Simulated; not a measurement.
# DyCl6LiRb2, a composed functional +U: a self-consistent calculation at fixed positions

Program: an electronic-structure code (development build), plane waves with its own PAW datasets. The cell is a known structure type with other elements put in, then strained and with its atoms displaced. It was generated, and needn't be a real material.

## Input

Lengths are in Å, energies in eV and positions fractional. Keys for the starting density, mixing and convergence are left out.

```yaml
crystal:
  lattice:
    - [0.172079, 7.627165, -0.006435]
    - [7.389437, 0.172079, -0.118995]
    - [3.866013, 3.904232, -5.383384]
  atoms:
    - { symbol: Dy, position: [0.020464, 0.962297, 0.98539] }
    - { symbol: Cl, position: [0.285312, 0.28223, 0.447176] }
    - { symbol: Cl, position: [0.707085, 0.78408, 0.512776] }
    - { symbol: Li, position: [0.49339, 0.478583, 0.99034] }
    - { symbol: Cl, position: [0.262678, 0.280115, 0.969374] }
    - { symbol: Cl, position: [0.312922, 0.787507, 0.008054] }
    - { symbol: Cl, position: [0.841215, 0.749622, 0.910106] }
    - { symbol: Cl, position: [0.716644, 0.301493, 0.996348] }
    - { symbol: Rb, position: [0.785116, 0.257063, 0.450777] }
    - { symbol: Rb, position: [0.230151, 0.786192, 0.532364] }
kpoints:
  mp_grid: { grid: [3, 3, 4], shift: [0.0, 0.5, 0.0] }
magnetization:
  spin_polarized: false
scf:
  occupations: { method: fermi_dirac }
hamiltonian:
  pseudopotentials: { kind: paw }
  xc: { exchange: { pbe: 0.46, slater: 0.54 }, correlation: pbe }
  hubbard:
    projectors: all-electron-ortho-atomic
    sites: [{ species: Dy, l: f, u_eff: 2.02 }]
basis:
  ecutwfc: 420
```

## Result

- Free energy: -23350.0467 eV per cell, -2335.0047 eV per atom (its zero depends on the PAW datasets)
- Energy extrapolated to zero smearing: -23349.8832 eV per cell
- Valence electrons: 83
- k-points at the start of the run: 19
- Spin: not polarised

Electrons near each atom are the smooth valence density's integral over a sphere (radii in Å: Dy 1.40, Cl 1.28, Li 1.40, Rb 1.40). The spheres may overlap, only waves up to 11 Å⁻¹ are summed, and the values aren't ionic charges.

| Atom | Electrons |
|---|---|
| Dy 1 | 17.70 |
| Cl 2 | 6.16 |
| Cl 3 | 6.15 |
| Li 4 | 3.01 |
| Cl 5 | 6.15 |
| Cl 6 | 6.19 |
| Cl 7 | 6.23 |
| Cl 8 | 6.16 |
| Rb 9 | 7.42 |
| Rb 10 | 7.46 |

Eigenvalues of the Hubbard occupation matrices (for one spin):

- Dy 1 4f: 0.19 0.20 0.32 1.00 1.00 1.00 1.00

Long-wave Fourier components of the smooth valence density, as its integral over the cell times exp(-iG·r), in electrons:

| h k l | d, Å | Re | Im |
|---|---|---|---|
| 1 0 1 | 6.197 | 13.2 | -0.32 |
| 1 0 0 | 6.193 | 13.3 | -3.17 |
| 0 1 1 | 6.157 | 3.15 | 4.62 |
| 0 1 0 | 5.975 | 13.9 | 3.63 |
| 1 1 1 | 5.428 | 15.7 | 1.26 |
| 0 0 1 | 5.319 | 16.6 | 3.59 |
| 1 -1 0 | 5.185 | 15.5 | -9.18 |
| 1 1 2 | 3.845 | 15.9 | -3.00 |
| 2 0 1 | 3.811 | 19.9 | 2.81 |
| 1 -1 -1 | 3.754 | 13.7 | -13.6 |
| 1 1 0 | 3.754 | 17.9 | 2.15 |
| 0 2 1 | 3.690 | 15.7 | 7.14 |
| 1 -1 1 | 3.672 | 18.1 | -5.84 |
| 2 1 2 | 3.298 | 5.11 | 4.02 |

This state isn't known to be the ground state.
